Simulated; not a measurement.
# W2I2, PBE: a self-consistent calculation at fixed positions

Program: an electronic-structure code (development build), plane waves with its own PAW datasets. The cell is a known structure type with other elements put in, at an estimated volume. It was generated, and needn't be a real material.

## Input

Lengths are in Å, energies in eV and positions fractional. Keys for the starting density, mixing and convergence are left out.

```yaml
crystal:
  lattice:
    - [4.234027, 0.0, 0.0]
    - [-2.117014, 3.666777, 0.0]
    - [0.0, 0.0, 7.119549]
  atoms:
    - { symbol: W, position: [0.3333, 0.6667, 0.25] }
    - { symbol: W, position: [0.6666, 0.3333, 0.75] }
    - { symbol: I, position: [0.0, 0.0, 0.0] }
    - { symbol: I, position: [0.0, 0.0, 0.5] }
kpoints:
  mp_grid: { grid: [5, 5, 3], shift: [0.0, 0.0, 0.0] }
magnetization:
  spin_polarized: false
scf:
  occupations: { method: fermi_dirac }
  lower_state_search: "off"
hamiltonian:
  pseudopotentials: { kind: paw }
  xc: pbe
basis:
  ecutwfc: 420
```

## Result

- Free energy: -35785.4563 eV per cell, -8946.3641 eV per atom (its zero depends on the PAW datasets)
- Energy extrapolated to zero smearing: -35785.3108 eV per cell
- Valence electrons: 62
- k-points at the start of the run: 18
- Spin: not polarised

Electrons near each atom are the smooth valence density's integral over a sphere (radii in Å: W 1.40, I 1.40). The spheres may overlap, only waves up to 11 Å⁻¹ are summed, and the values aren't ionic charges.

| Atom | Electrons |
|---|---|
| W 1 | 12.03 |
| W 2 | 12.03 |
| I 3 | 15.04 |
| I 4 | 15.04 |

Long-wave Fourier components of the smooth valence density, as its integral over the cell times exp(-iG·r), in electrons:

| h k l | d, Å | Re | Im |
|---|---|---|---|
| 0 1 0 | 3.667 | 14.4 | 0.00 |
| 1 -1 0 | 3.667 | 14.4 | 0.00 |
| 1 0 0 | 3.667 | 14.4 | 0.00 |
| 0 0 2 | 3.560 | 5.54 | 0.00 |
| 0 1 1 | 3.260 | 13.8 | 0.00 |
| 0 1 -1 | 3.260 | -13.8 | 0.00 |
| 1 -1 1 | 3.260 | 13.8 | 0.00 |
| 1 -1 -1 | 3.260 | -13.8 | 0.00 |
| 1 0 1 | 3.260 | -13.8 | 0.00 |
| 1 0 -1 | 3.260 | 13.8 | 0.00 |
| 0 1 2 | 2.554 | 23.1 | 0.00 |
| 0 1 -2 | 2.554 | 23.1 | 0.00 |
| 1 0 2 | 2.554 | 23.1 | 0.00 |
| 1 0 -2 | 2.554 | 23.1 | 0.00 |

This state isn't known to be the ground state.
